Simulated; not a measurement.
# V2F6K2, PBEsol: a self-consistent calculation at fixed positions

Program: an electronic-structure code (development build), plane waves with its own PAW datasets. The cell is strained, with displaced atoms. It was generated, and needn't be a real material.

## Input

Lengths are in Å, energies in eV and positions fractional. Keys for the starting density, mixing and convergence are left out.

```yaml
crystal:
  lattice:
    - [8.487619, -0.050855, 0.019353]
    - [-0.025427, 4.146158, -0.01329]
    - [0.009677, -0.01329, 4.197038]
  atoms:
    - { symbol: V, position: [0.253092, 0.513893, 0.46576] }
    - { symbol: V, position: [0.738561, 0.474849, 0.466581] }
    - { symbol: F, position: [0.246099, 0.539691, 0.97035] }
    - { symbol: F, position: [0.740268, 0.521687, 0.049022] }
    - { symbol: F, position: [0.009547, 0.474716, 0.514519] }
    - { symbol: F, position: [0.495199, 0.508737, 0.504613] }
    - { symbol: F, position: [0.245994, 0.021907, 0.529879] }
    - { symbol: F, position: [0.724282, 0.973099, 0.485298] }
    - { symbol: K, position: [0.993149, 0.982771, 0.97063] }
    - { symbol: K, position: [0.509266, 0.965144, 0.000533] }
kpoints:
  mp_grid: { grid: [2, 4, 4], shift: [0.0, 0.5, 0.0] }
magnetization:
  spin_polarized: false
scf:
  occupations: { method: fermi_dirac }
  lower_state_search: "off"
hamiltonian:
  pseudopotentials: { kind: paw }
  xc: pbesol
basis:
  ecutwfc: 420
```

## Result

- Free energy: -13610.6847 eV per cell, -1361.0685 eV per atom (its zero depends on the PAW datasets)
- Energy extrapolated to zero smearing: -13610.4299 eV per cell
- Valence electrons: 86
- k-points at the start of the run: 16
- Spin: not polarised

Electrons near each atom are the smooth valence density's integral over a sphere (radii in Å: V 1.40, F 0.96, K 1.40). The spheres may overlap, only waves up to 11 Å⁻¹ are summed, and the values aren't ionic charges.

| Atom | Electrons |
|---|---|
| V 1 | 12.26 |
| V 2 | 12.67 |
| F 3 | 6.69 |
| F 4 | 6.76 |
| F 5 | 6.68 |
| F 6 | 6.70 |
| F 7 | 6.69 |
| F 8 | 6.70 |
| K 9 | 7.82 |
| K 10 | 7.84 |

Long-wave Fourier components of the smooth valence density, as its integral over the cell times exp(-iG·r), in electrons:

| h k l | d, Å | Re | Im |
|---|---|---|---|
| 1 0 0 | 8.487 | -2.28 | 0.04 |
| 2 0 0 | 4.244 | -19.4 | -5.01 |
| 0 0 1 | 4.197 | -19.7 | -2.47 |
| 0 1 0 | 4.146 | -19.5 | 3.32 |
| 1 0 1 | 3.769 | 5.97 | 2.87 |
| 1 0 -1 | 3.755 | -3.20 | -1.06 |
| 1 -1 0 | 3.743 | -0.57 | 3.05 |
| 1 1 0 | 3.708 | 1.43 | -1.03 |
| 2 0 1 | 2.991 | 14.7 | 7.32 |
| 2 -1 0 | 2.984 | 15.4 | 0.54 |
| 2 0 -1 | 2.977 | 15.7 | -3.06 |
| 0 1 -1 | 2.959 | 15.6 | -0.30 |
| 2 1 0 | 2.948 | 15.5 | -0.61 |
| 0 1 1 | 2.940 | 15.5 | 9.48 |

This state isn't known to be the ground state.
